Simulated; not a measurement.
# Bi3Zn4, PBE: a self-consistent calculation at fixed positions

Program: an electronic-structure code (development build), plane waves with its own PAW datasets. The cell is a crystal's, with a point defect. It was generated, and needn't be a real material.

## Input

Lengths are in Å, energies in eV and positions fractional. Keys for the starting density, mixing and convergence are left out.

```yaml
crystal:
  lattice:
    - [7.049129, 4.001131, 0.024823]
    - [-2.348606, 3.99922, 0.067181]
    - [2.316119, 4.105521, 7.667092]
  atoms:
    - { symbol: Bi, position: [0.480051, 0.866393, 0.386826] }
    - { symbol: Bi, position: [0.952715, 0.302422, 0.39771] }
    - { symbol: Bi, position: [0.416884, 0.019434, 0.864828] }
    - { symbol: Zn, position: [0.155076, 0.532869, 0.973998] }
    - { symbol: Zn, position: [0.620721, 0.041072, 0.984258] }
    - { symbol: Zn, position: [0.059589, 0.714831, 0.499649] }
    - { symbol: Zn, position: [0.61704, 0.264343, 0.496553] }
kpoints:
  mp_grid: { grid: [3, 4, 3], shift: [0.0, 0.5, 0.5] }
magnetization:
  spin_polarized: false
scf:
  occupations: { method: fermi_dirac }
  lower_state_search: "off"
hamiltonian:
  pseudopotentials: { kind: paw }
  xc: pbe
basis:
  ecutwfc: 420
```

## Result

- Free energy: -50461.3949 eV per cell, -7208.7707 eV per atom (its zero depends on the PAW datasets)
- Energy extrapolated to zero smearing: -50461.3142 eV per cell
- Valence electrons: 93
- k-points at the start of the run: 18
- Spin: not polarised

Electrons near each atom are the smooth valence density's integral over a sphere (radii in Å: Bi 1.40, Zn 1.40). The spheres may overlap, only waves up to 11 Å⁻¹ are summed, and the values aren't ionic charges.

| Atom | Electrons |
|---|---|
| Bi 1 | 12.76 |
| Bi 2 | 12.92 |
| Bi 3 | 12.93 |
| Zn 4 | 10.88 |
| Zn 5 | 11.11 |
| Zn 6 | 11.00 |
| Zn 7 | 11.27 |

Long-wave Fourier components of the smooth valence density, as its integral over the cell times exp(-iG·r), in electrons:

| h k l | d, Å | Re | Im |
|---|---|---|---|
| 0 0 1 | 7.619 | -12.3 | -4.12 |
| 1 0 1 | 7.174 | -4.60 | -18.3 |
| 1 0 0 | 7.136 | -11.7 | -2.55 |
| 0 1 1 | 4.471 | 7.39 | 5.90 |
| 0 1 0 | 4.400 | 11.3 | -4.29 |
| 1 0 2 | 4.316 | 7.32 | -6.53 |
| 1 0 -1 | 4.291 | -15.6 | -3.44 |
| 2 0 1 | 4.052 | -21.3 | -11.2 |
| 1 -1 0 | 4.050 | -48.4 | 4.51 |
| 1 1 1 | 3.998 | -29.2 | 8.39 |
| 0 0 2 | 3.809 | 39.9 | 34.0 |
| 1 -1 -1 | 3.609 | -10.2 | 10.6 |
| 2 0 2 | 3.587 | -2.56 | -11.4 |
| 1 1 2 | 3.582 | 15.9 | 11.8 |

This state isn't known to be the ground state.
